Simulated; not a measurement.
# CdLu4Er, r2SCAN: a self-consistent calculation at fixed positions

Program: an electronic-structure code (development build), plane waves with its own PAW datasets. The cell is a known structure type with other elements put in, at an estimated volume. It was generated, and needn't be a real material.

## Input

Lengths are in Å, energies in eV and positions fractional. Keys for the starting density, mixing and convergence are left out.

```yaml
crystal:
  lattice:
    - [0.0, 4.05386, 4.05386]
    - [4.05386, 0.0, 4.05386]
    - [4.05386, 4.05386, 0.0]
  atoms:
    - { symbol: Cd, position: [0.0, 0.0, 0.0] }
    - { symbol: Lu, position: [0.37426, 0.37426, 0.37426] }
    - { symbol: Lu, position: [0.87722, 0.37426, 0.37426] }
    - { symbol: Lu, position: [0.37426, 0.37426, 0.87722] }
    - { symbol: Lu, position: [0.37426, 0.87722, 0.37426] }
    - { symbol: Er, position: [0.75, 0.75, 0.75] }
kpoints:
  mp_grid: { grid: [4, 4, 4], shift: [0.0, 0.0, 0.0] }
magnetization:
  spin_polarized: false
scf:
  occupations: { method: fermi_dirac }
  lower_state_search: standard
hamiltonian:
  pseudopotentials: { kind: paw }
  xc: r2scan
basis:
  ecutwfc: 500
```

## Result

- Free energy: -79336.3706 eV per cell, -13222.7284 eV per atom (its zero depends on the PAW datasets)
- Energy extrapolated to zero smearing: -79336.1332 eV per cell
- Valence electrons: 142
- k-points at the start of the run: 36 (the crystal's symmetry wasn't imposed)
- Spin: not polarised

Electrons near each atom are the smooth valence density's integral over a sphere (radii in Å: Cd 1.40, Lu 1.40, Er 1.40). The spheres may overlap, only waves up to 11 Å⁻¹ are summed, and the values aren't ionic charges.

| Atom | Electrons |
|---|---|
| Cd 1 | 18.80 |
| Lu 2 | 23.29 |
| Lu 3 | 23.29 |
| Lu 4 | 23.29 |
| Lu 5 | 23.29 |
| Er 6 | 20.03 |

Long-wave Fourier components of the smooth valence density, as its integral over the cell times exp(-iG·r), in electrons:

| h k l | d, Å | Re | Im |
|---|---|---|---|
| 0 0 1 | 4.681 | -12.5 | -12.0 |
| 0 1 0 | 4.681 | -12.5 | -12.0 |
| 1 0 0 | 4.681 | -12.5 | -12.0 |
| 1 1 1 | 4.681 | -12.5 | 12.0 |
| 0 1 1 | 4.054 | -1.82 | 0.00 |
| 1 0 1 | 4.054 | -1.82 | 0.00 |
| 1 1 0 | 4.054 | -1.82 | 0.00 |
| 0 1 -1 | 2.866 | 27.4 | 0.00 |
| 1 0 -1 | 2.866 | 27.4 | 0.00 |
| 1 1 2 | 2.866 | 27.4 | 0.00 |
| 1 -1 0 | 2.866 | 27.4 | 0.00 |
| 1 2 1 | 2.866 | 27.4 | 0.00 |
| 2 1 1 | 2.866 | 27.4 | 0.00 |
| 0 1 2 | 2.445 | 32.6 | -33.4 |

This state isn't known to be the ground state.
